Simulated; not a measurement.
# Ag2AsRbO6F6Au, PBE: a self-consistent calculation at fixed positions

Program: an electronic-structure code (development build), plane waves with its own PAW datasets. The cell is a stack of two films. It was generated, and needn't be a real material.

## Input

Lengths are in Å, energies in eV and positions fractional. Keys for the starting density, mixing and convergence are left out.

```yaml
crystal:
  lattice:
    - [5.292403, -0.000229, 0.000979]
    - [-0.02523, -7.808206, -0.001073]
    - [0.00126, 0.000932, 6.809156]
  atoms:
    - { symbol: Ag, position: [0.946625, 0.804578, 0.325847] }
    - { symbol: Ag, position: [0.941336, 0.298058, 0.325963] }
    - { symbol: As, position: [0.43852, 0.047164, 0.321299] }
    - { symbol: Rb, position: [0.433737, 0.548179, 0.324758] }
    - { symbol: O, position: [0.547653, 0.881918, 0.194626] }
    - { symbol: O, position: [0.935369, 0.550157, 0.143763] }
    - { symbol: O, position: [0.549969, 0.21432, 0.205805] }
    - { symbol: O, position: [0.127211, 0.048065, 0.298685] }
    - { symbol: F, position: [0.17965, 0.691264, 0.908781] }
    - { symbol: F, position: [0.273483, 0.088996, 0.902514] }
    - { symbol: Au, position: [0.327476, 0.63958, 0.694047] }
    - { symbol: F, position: [0.618852, 0.797674, 0.757171] }
    - { symbol: F, position: [0.034914, 0.485036, 0.640258] }
    - { symbol: O, position: [0.911024, 0.150123, 0.659345] }
    - { symbol: O, position: [0.734094, 0.133207, 0.736043] }
    - { symbol: F, position: [0.137147, 0.843735, 0.596825] }
    - { symbol: F, position: [0.517275, 0.434323, 0.797683] }
kpoints:
  mp_grid: { grid: [4, 3, 3], shift: [0.5, 0.0, 0.5] }
magnetization:
  spin_polarized: false
scf:
  occupations: { method: fermi_dirac }
  lower_state_search: "off"
hamiltonian:
  pseudopotentials: { kind: paw }
  xc: pbe
basis:
  ecutwfc: 420
```

## Result

- Free energy: -44681.6548 eV per cell, -2628.3326 eV per atom (its zero depends on the PAW datasets)
- Energy extrapolated to zero smearing: -44681.4001 eV per cell
- Valence electrons: 159
- k-points at the start of the run: 18
- Spin: not polarised

Electrons near each atom are the smooth valence density's integral over a sphere (radii in Å: Ag 1.40, As 1.40, Rb 1.40, O 0.95, F 0.96, Au 1.40). The spheres may overlap, only waves up to 11 Å⁻¹ are summed, and the values aren't ionic charges.

| Atom | Electrons |
|---|---|
| Ag 1 | 17.97 |
| Ag 2 | 17.87 |
| As 3 | 16.45 |
| Rb 4 | 7.54 |
| O 5 | 5.68 |
| O 6 | 5.32 |
| O 7 | 5.71 |
| O 8 | 5.77 |
| F 9 | 6.83 |
| F 10 | 6.48 |
| Au 11 | 18.66 |
| F 12 | 6.59 |
| F 13 | 6.64 |
| O 14 | 6.32 |
| O 15 | 6.30 |
| F 16 | 6.67 |
| F 17 | 6.59 |

Long-wave Fourier components of the smooth valence density, as its integral over the cell times exp(-iG·r), in electrons:

| h k l | d, Å | Re | Im |
|---|---|---|---|
| 0 1 0 | 7.808 | 4.17 | 12.4 |
| 0 0 1 | 6.809 | -25.0 | -14.5 |
| 1 0 0 | 5.292 | 8.96 | -14.1 |
| 0 1 -1 | 5.133 | 12.8 | 17.9 |
| 0 1 1 | 5.131 | -17.0 | -21.3 |
| 1 -1 0 | 4.387 | -21.6 | 4.00 |
| 1 1 0 | 4.374 | 10.7 | 2.15 |
| 1 0 1 | 4.179 | -0.23 | -14.9 |
| 1 0 -1 | 4.178 | -29.3 | 13.8 |
| 0 2 0 | 3.904 | -8.89 | -12.5 |
| 1 -1 1 | 3.689 | -21.1 | -8.61 |
| 1 -1 -1 | 3.687 | 25.6 | -8.66 |
| 1 1 1 | 3.681 | -15.7 | 28.4 |
| 1 1 -1 | 3.680 | -3.71 | -26.9 |

This state isn't known to be the ground state.
